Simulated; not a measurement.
# C2N2OH6, a composed functional: a self-consistent calculation at fixed positions

Program: an electronic-structure code (development build), plane waves with its own PAW datasets. The system is an isolated atom, molecule or cluster in a periodic box.

## Input

Lengths are in Å, energies in eV and positions fractional. Keys for the starting density, mixing and convergence are left out.

```yaml
crystal:
  lattice:
    - [14.008374, 0.0, 0.0]
    - [0.0, 15.120929, 0.0]
    - [0.0, 0.0, 13.44547]
  atoms:
    - { symbol: C, position: [0.553131182, 0.40040648, 0.470343406] }
    - { symbol: C, position: [0.571851562, 0.485480819, 0.48956849] }
    - { symbol: "N", position: [0.530012848, 0.526368591, 0.580734174] }
    - { symbol: O, position: [0.532451694, 0.617027193, 0.569204992] }
    - { symbol: "N", position: [0.449770768, 0.636009394, 0.513502015] }
    - { symbol: H, position: [0.590081026, 0.371992432, 0.409347968] }
    - { symbol: H, position: [0.516065574, 0.363990606, 0.527296529] }
    - { symbol: H, position: [0.607101023, 0.529782428, 0.444539934] }
    - { symbol: H, position: [0.458812921, 0.503084686, 0.590652032] }
    - { symbol: H, position: [0.451974755, 0.60395485, 0.447959814] }
    - { symbol: H, position: [0.392898977, 0.625938224, 0.551388201] }
kpoints:
  mp_grid: { grid: [1, 1, 1], shift: [0, 0, 0] }
magnetization:
  spin_polarized: false
scf:
  occupations: { method: fermi_dirac, width: 0.0511 }
hamiltonian:
  pseudopotentials: { kind: paw }
  xc:
    exchange: pbe
    correlation: pbe
    exx: { coeff: 0.192, omega: 0.203 }
basis:
  ecutwfc: 420
```

## Result

- Free energy: -1928.1695 eV per cell, -175.2881 eV per atom (its zero depends on the PAW datasets)
- Valence electrons: 30
- k-points at the start of the run: 1
- Spin: not polarised

Electrons near each atom are the smooth valence density's integral over a sphere (radii in Å: C 1.06, N 1.02, O 0.95, H 0.66). The spheres may overlap, only waves up to 11 Å⁻¹ are summed, and the values aren't ionic charges.

| Atom | Electrons |
|---|---|
| C 1 | 4.63 |
| C 2 | 4.68 |
| N 3 | 5.51 |
| O 4 | 5.96 |
| N 5 | 5.60 |
| H 6 | 0.90 |
| H 7 | 0.88 |
| H 8 | 0.95 |
| H 9 | 0.88 |
| H 10 | 0.99 |
| H 11 | 1.09 |

Long-wave Fourier components of the smooth valence density, as its integral over the cell times exp(-iG·r), in electrons:

| h k l | d, Å | Re | Im |
|---|---|---|---|
| 0 1 0 | 15.121 | -24.2 | 5.96 |
| 1 0 0 | 14.008 | -27.7 | 3.81 |
| 0 0 1 | 13.445 | -27.6 | 4.21 |
| 1 1 0 | 10.276 | 24.3 | -9.39 |
| 1 -1 0 | 10.276 | 20.3 | 1.96 |
| 0 1 1 | 10.048 | 19.1 | -8.99 |
| 0 1 -1 | 10.048 | 25.2 | -1.91 |
| 1 0 1 | 9.700 | 25.5 | -7.56 |
| 1 0 -1 | 9.700 | 25.4 | 0.75 |
| 1 1 1 | 8.165 | -19.5 | 11.5 |
| 1 1 -1 | 8.165 | -25.1 | 5.57 |
| 1 -1 1 | 8.165 | -21.3 | 2.22 |
| 1 -1 -1 | 8.165 | -15.6 | -5.85 |
| 0 2 0 | 7.561 | 10.8 | -7.87 |

This state isn't known to be the ground state.
